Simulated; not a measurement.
# GeIn4O8, a composed functional: a self-consistent calculation at fixed positions

Program: an electronic-structure code (development build), plane waves with its own PAW datasets. The cell is a known structure type with other elements put in, at an estimated volume. It was generated, and needn't be a real material.

## Input

Lengths are in Å, energies in eV and positions fractional. Keys for the starting density, mixing and convergence are left out.

```yaml
crystal:
  lattice:
    - [0.0, 3.189485, 0.0]
    - [6.458044, -1.594743, 0.0]
    - [-0.718329, 1.594743, -8.178923]
  atoms:
    - { symbol: Ge, position: [0.0, 0.0, 0.0] }
    - { symbol: In, position: [0.7576, 0.1556, 0.6404] }
    - { symbol: In, position: [0.2424, 0.8444, 0.3596] }
    - { symbol: In, position: [0.4621, 0.6433, 0.7191] }
    - { symbol: In, position: [0.5379, 0.3567, 0.2809] }
    - { symbol: O, position: [0.1627, 0.1071, 0.7817] }
    - { symbol: O, position: [0.8373, 0.8929, 0.2183] }
    - { symbol: O, position: [0.6446, 0.8274, 0.5382] }
    - { symbol: O, position: [0.3554, 0.1726, 0.4618] }
    - { symbol: O, position: [0.4403, 0.8068, 0.9262] }
    - { symbol: O, position: [0.5597, 0.1932, 0.0738] }
    - { symbol: O, position: [0.8912, 0.476, 0.6936] }
    - { symbol: O, position: [0.1088, 0.524, 0.3064] }
kpoints:
  mp_grid: { grid: [6, 3, 3], shift: [0.0, 0.5, 0.0] }
magnetization:
  spin_polarized: false
scf:
  occupations: { method: fermi_dirac }
  lower_state_search: "off"
hamiltonian:
  pseudopotentials: { kind: paw }
  xc: { exchange: { b88: 0.5, rpbe: 0.5 }, correlation: pbe }
basis:
  ecutwfc: 420
```

## Result

- Free energy: -31297.8774 eV per cell, -2407.5290 eV per atom (its zero depends on the PAW datasets)
- Energy extrapolated to zero smearing: -31297.8774 eV per cell
- Valence electrons: 114
- k-points at the start of the run: 28
- Spin: not polarised

Electrons near each atom are the smooth valence density's integral over a sphere (radii in Å: Ge 1.40, In 1.40, O 0.95). The spheres may overlap, only waves up to 11 Å⁻¹ are summed, and the values aren't ionic charges.

| Atom | Electrons |
|---|---|
| Ge 1 | 13.24 |
| In 2 | 11.95 |
| In 3 | 11.95 |
| In 4 | 12.36 |
| In 5 | 12.36 |
| O 6 | 5.78 |
| O 7 | 5.78 |
| O 8 | 5.78 |
| O 9 | 5.78 |
| O 10 | 5.72 |
| O 11 | 5.72 |
| O 12 | 5.85 |
| O 13 | 5.85 |

Long-wave Fourier components of the smooth valence density, as its integral over the cell times exp(-iG·r), in electrons:

| h k l | d, Å | Re | Im |
|---|---|---|---|
| 0 0 1 | 8.179 | -9.18 | 0.00 |
| 0 1 0 | 6.433 | 18.0 | 0.00 |
| 0 1 -1 | 5.286 | 12.1 | 0.00 |
| 0 1 1 | 4.854 | 9.51 | 0.00 |
| 0 0 2 | 4.090 | -11.8 | 0.00 |
| 0 1 -2 | 3.597 | 35.5 | 0.00 |
| 0 1 2 | 3.322 | 13.7 | 0.00 |
| 0 2 0 | 3.217 | -0.99 | 0.00 |
| 0 2 -1 | 3.087 | -17.3 | 0.00 |
| 1 0 0 | 3.054 | -6.77 | 0.00 |
| 1 -1 1 | 3.054 | -6.77 | 0.00 |
| 1 -1 0 | 3.030 | 1.93 | 0.00 |
| 1 0 1 | 3.030 | 1.93 | 0.00 |
| 0 2 1 | 2.908 | 35.8 | 0.00 |

This state isn't known to be the ground state.
